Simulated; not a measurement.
# Cs2SiAgCl6, Hartree-Fock: a self-consistent calculation at fixed positions

Program: an electronic-structure code (development build), plane waves with its own PAW datasets. The cell is a known structure type with other elements put in, then strained and with its atoms displaced. It was generated, and needn't be a real material.

## Input

Lengths are in Å, energies in eV and positions fractional. Keys for the starting density, mixing and convergence are left out.

```yaml
crystal:
  lattice:
    - [0.000843, 5.080976, 5.091278]
    - [5.092275, 0.015933, 5.076187]
    - [5.099811, 5.073422, 0.008398]
  atoms:
    - { symbol: Cs, position: [0.238738, 0.297697, 0.207535] }
    - { symbol: Cs, position: [0.781738, 0.688791, 0.744161] }
    - { symbol: Si, position: [0.023386, 0.987869, 0.972065] }
    - { symbol: Ag, position: [0.518256, 0.470428, 0.486909] }
    - { symbol: Cl, position: [0.751167, 0.235838, 0.21879] }
    - { symbol: Cl, position: [0.24882, 0.796222, 0.239887] }
    - { symbol: Cl, position: [0.263701, 0.772659, 0.732398] }
    - { symbol: Cl, position: [0.71825, 0.247058, 0.761302] }
    - { symbol: Cl, position: [0.288646, 0.238787, 0.80048] }
    - { symbol: Cl, position: [0.798816, 0.719701, 0.280446] }
kpoints:
  mp_grid: { grid: [2, 2, 2], shift: [0, 0, 0] }
magnetization:
  spin_polarized: false
scf:
  occupations: { method: gaussian, width: 0.0511 }
hamiltonian:
  pseudopotentials: { kind: paw }
  xc: hf
basis:
  ecutwfc: 420
```

## Result

The hybrid ran on the mesh above. Its free energy and density were then corrected to a 3×3×3 mesh, by adding the change that a PBE run showed between the two meshes.

- Free energy: -25767.8943 eV per cell, -2576.7894 eV per atom (its zero depends on the PAW datasets)
- Valence electrons: 83
- k-points at the start of the run: 8
- Spin: not polarised

Electrons near each atom are the smooth valence density's integral over a sphere (radii in Å: Cs 1.40, Si 1.40, Ag 1.40, Cl 1.28). The spheres may overlap, only waves up to 11 Å⁻¹ are summed, and the values aren't ionic charges.

| Atom | Electrons |
|---|---|
| Cs 1 | 6.71 |
| Cs 2 | 6.69 |
| Si 3 | 2.68 |
| Ag 4 | 18.10 |
| Cl 5 | 6.30 |
| Cl 6 | 6.27 |
| Cl 7 | 6.27 |
| Cl 8 | 6.30 |
| Cl 9 | 6.33 |
| Cl 10 | 6.28 |

Long-wave Fourier components of the smooth valence density, as its integral over the cell times exp(-iG·r), in electrons:

| h k l | d, Å | Re | Im |
|---|---|---|---|
| 1 1 1 | 5.877 | -13.7 | -1.57 |
| 1 0 0 | 5.876 | -13.7 | 1.30 |
| 0 0 1 | 5.864 | -10.7 | -0.93 |
| 0 1 0 | 5.853 | -15.8 | -3.58 |
| 0 1 1 | 5.096 | 17.7 | -1.70 |
| 1 1 0 | 5.080 | 17.6 | 1.71 |
| 1 0 1 | 5.069 | 16.6 | -7.01 |
| 1 0 -1 | 3.600 | 14.2 | -2.09 |
| 1 1 2 | 3.597 | 12.7 | -0.96 |
| 2 1 1 | 3.596 | 16.6 | 6.25 |
| 1 2 1 | 3.595 | 13.3 | 6.65 |
| 1 -1 0 | 3.591 | 12.7 | -10.6 |
| 0 1 -1 | 3.580 | 14.4 | -3.19 |
| 1 2 2 | 3.072 | -18.7 | -5.07 |

This state isn't known to be the ground state.
